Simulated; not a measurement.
# Al6C6Mg3, r2SCAN: a self-consistent calculation at fixed positions

Program: an electronic-structure code (development build), plane waves with its own PAW datasets. The cell is a slab in vacuum. It was generated, and needn't be a real material.

## Input

Lengths are in Å, energies in eV and positions fractional. Keys for the starting density, mixing and convergence are left out.

```yaml
crystal:
  lattice:
    - [3.399637, 0.0, 0.0]
    - [1.513436, 6.231642, 0.0]
    - [0.0, 0.0, 23.85018371]
  atoms:
    - { symbol: Al, position: [0.998759, 0.785689, 0.42499244] }
    - { symbol: Al, position: [0.412098, 0.01053, 0.53549533] }
    - { symbol: Al, position: [0.726613, 0.241979, 0.64360862] }
    - { symbol: Al, position: [0.568056, 0.566342, 0.41100689] }
    - { symbol: Al, position: [0.006292, 0.730205, 0.52631969] }
    - { symbol: Al, position: [0.362378, 0.998426, 0.64071858] }
    - { symbol: C, position: [0.708897, 0.29784, 0.35639139] }
    - { symbol: C, position: [0.087839, 0.512839, 0.46299098] }
    - { symbol: C, position: [0.464518, 0.772198, 0.56495016] }
    - { symbol: C, position: [0.472642, 0.808133, 0.37682837] }
    - { symbol: C, position: [0.859445, 0.034238, 0.48794711] }
    - { symbol: C, position: [0.212985, 0.239638, 0.59004217] }
    - { symbol: Mg, position: [0.331532, 0.160052, 0.41827216] }
    - { symbol: Mg, position: [0.604537, 0.410946, 0.53609146] }
    - { symbol: Mg, position: [0.000849, 0.634712, 0.63585754] }
kpoints:
  mp_grid: { grid: [5, 3, 1], shift: [0.5, 0.0, 0.0] }
magnetization:
  spin_polarized: false
scf:
  occupations: { method: cold, width: 0.2744 }
  lower_state_search: "off"
hamiltonian:
  pseudopotentials: { kind: paw }
  xc: r2scan
efield:
  axis: 3
  dipole_correction: true
basis:
  ecutwfc: 500
```

## Result

- Free energy: -10515.7974 eV per cell, -701.0532 eV per atom (its zero depends on the PAW datasets)
- Energy extrapolated to zero smearing: -10515.7980 eV per cell
- Valence electrons: 72
- k-points at the start of the run: 8
- Spin: not polarised

Electrons near each atom are the smooth valence density's integral over a sphere (radii in Å: Al 1.40, C 1.06, Mg 1.40). The spheres may overlap, only waves up to 11 Å⁻¹ are summed, and the values aren't ionic charges.

| Atom | Electrons |
|---|---|
| Al 1 | 3.32 |
| Al 2 | 3.87 |
| Al 3 | 2.54 |
| Al 4 | 3.47 |
| Al 5 | 3.37 |
| Al 6 | 2.68 |
| C 7 | 3.17 |
| C 8 | 3.92 |
| C 9 | 4.20 |
| C 10 | 3.80 |
| C 11 | 3.88 |
| C 12 | 3.97 |
| Mg 13 | 9.05 |
| Mg 14 | 9.17 |
| Mg 15 | 8.89 |

Long-wave Fourier components of the smooth valence density, as its integral over the cell times exp(-iG·r), in electrons:

| h k l | d, Å | Re | Im |
|---|---|---|---|
| 0 0 1 | 23.850 | -59.4 | 4.18 |
| 0 0 2 | 11.925 | 29.7 | -4.60 |
| 0 0 3 | 7.950 | -1.04 | 1.44 |
| 0 1 0 | 6.232 | -5.20 | -3.40 |
| 0 1 1 | 6.029 | -0.57 | -1.33 |
| 0 1 -1 | 6.029 | 8.92 | 8.60 |
| 0 0 4 | 5.963 | -13.2 | 1.70 |
| 0 1 2 | 5.523 | 4.62 | 3.69 |
| 0 1 -2 | 5.523 | -8.41 | -12.0 |
| 0 1 3 | 4.904 | -4.22 | -3.31 |
| 0 1 -3 | 4.904 | 4.53 | 11.9 |
| 0 0 5 | 4.770 | 11.9 | -1.58 |
| 0 1 4 | 4.308 | -0.40 | 1.86 |
| 0 1 -4 | 4.308 | -0.46 | -7.84 |

This state isn't known to be the ground state.
